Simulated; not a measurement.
# Ag4Sb4S8, PBE: a self-consistent calculation at fixed positions

Program: an electronic-structure code (development build), plane waves with its own PAW datasets. The cell is a slab in vacuum. It was generated, and needn't be a real material.

## Input

Lengths are in Å, energies in eV and positions fractional. Keys for the starting density, mixing and convergence are left out.

```yaml
crystal:
  lattice:
    - [13.433755, 0.0, 0.0]
    - [0.30755, 4.555853, 0.0]
    - [0.0, 0.0, 22.74530895]
  atoms:
    - { symbol: Ag, position: [0.073459, 0.650347, 0.52850625] }
    - { symbol: Ag, position: [0.57177, 0.631553, 0.52383877] }
    - { symbol: Ag, position: [0.817203, 0.140225, 0.52458142] }
    - { symbol: Ag, position: [0.321409, 0.178362, 0.53070131] }
    - { symbol: Sb, position: [0.642193, 0.12753, 0.38694604] }
    - { symbol: Sb, position: [0.372781, 0.605185, 0.37370343] }
    - { symbol: Sb, position: [0.863681, 0.701171, 0.38102343] }
    - { symbol: Sb, position: [0.141581, 0.207191, 0.39679276] }
    - { symbol: S, position: [0.641686, 0.0048, 0.60580758] }
    - { symbol: S, position: [0.474395, 0.067405, 0.44565898] }
    - { symbol: S, position: [0.965134, 0.300146, 0.4563813] }
    - { symbol: S, position: [0.142373, 0.313228, 0.62629657] }
    - { symbol: S, position: [0.925983, 0.835911, 0.59527111] }
    - { symbol: S, position: [0.199224, 0.855825, 0.46803926] }
    - { symbol: S, position: [0.71043, 0.516349, 0.46663901] }
    - { symbol: S, position: [0.405944, 0.498144, 0.60170764] }
kpoints:
  mp_grid: { grid: [2, 4, 1], shift: [0.5, 0.0, 0.0] }
magnetization:
  spin_polarized: false
scf:
  occupations: { method: fermi_dirac }
  lower_state_search: "off"
hamiltonian:
  pseudopotentials: { kind: paw }
  xc: pbe
efield:
  axis: 3
  dipole_correction: true
  amplitude: 0.245
basis:
  ecutwfc: 420
```

## Result

- Free energy: -63505.4065 eV per cell, -3969.0879 eV per atom (its zero depends on the PAW datasets)
- Energy extrapolated to zero smearing: -63505.0613 eV per cell
- Valence electrons: 184
- k-points at the start of the run: 4
- Spin: not polarised

Electrons near each atom are the smooth valence density's integral over a sphere (radii in Å: Ag 1.40, Sb 1.40, S 1.32). The spheres may overlap, only waves up to 11 Å⁻¹ are summed, and the values aren't ionic charges.

| Atom | Electrons |
|---|---|
| Ag 1 | 17.92 |
| Ag 2 | 17.92 |
| Ag 3 | 17.88 |
| Ag 4 | 17.83 |
| Sb 5 | 12.82 |
| Sb 6 | 12.73 |
| Sb 7 | 12.78 |
| Sb 8 | 12.94 |
| S 9 | 4.82 |
| S 10 | 5.04 |
| S 11 | 5.08 |
| S 12 | 4.77 |
| S 13 | 4.94 |
| S 14 | 5.29 |
| S 15 | 5.23 |
| S 16 | 4.89 |

Long-wave Fourier components of the smooth valence density, as the integral over the cell of the density times exp(-iG·r), in electrons:

| h k l | d, Å | Re | Im |
|---|---|---|---|
| 0 0 1 | 22.745 | -160 | -17.8 |
| 1 0 0 | 13.403 | -0.45 | 0.44 |
| 1 0 1 | 11.547 | 2.21 | 1.06 |
| 1 0 -1 | 11.547 | -2.68 | -2.81 |
| 0 0 2 | 11.373 | 101 | 21.2 |
| 1 0 2 | 8.672 | -1.73 | -0.01 |
| 1 0 -2 | 8.672 | 5.03 | 3.47 |
| 0 0 3 | 7.582 | -37.2 | -5.56 |
| 2 0 0 | 6.702 | -5.15 | -3.19 |
| 1 0 3 | 6.599 | -0.04 | -2.87 |
| 1 0 -3 | 6.599 | -4.92 | -1.45 |
| 2 0 1 | 6.428 | 7.29 | 8.92 |
| 2 0 -1 | 6.428 | 0.43 | -0.85 |
| 2 0 2 | 5.774 | -3.10 | -12.7 |

This state isn't known to be the ground state.
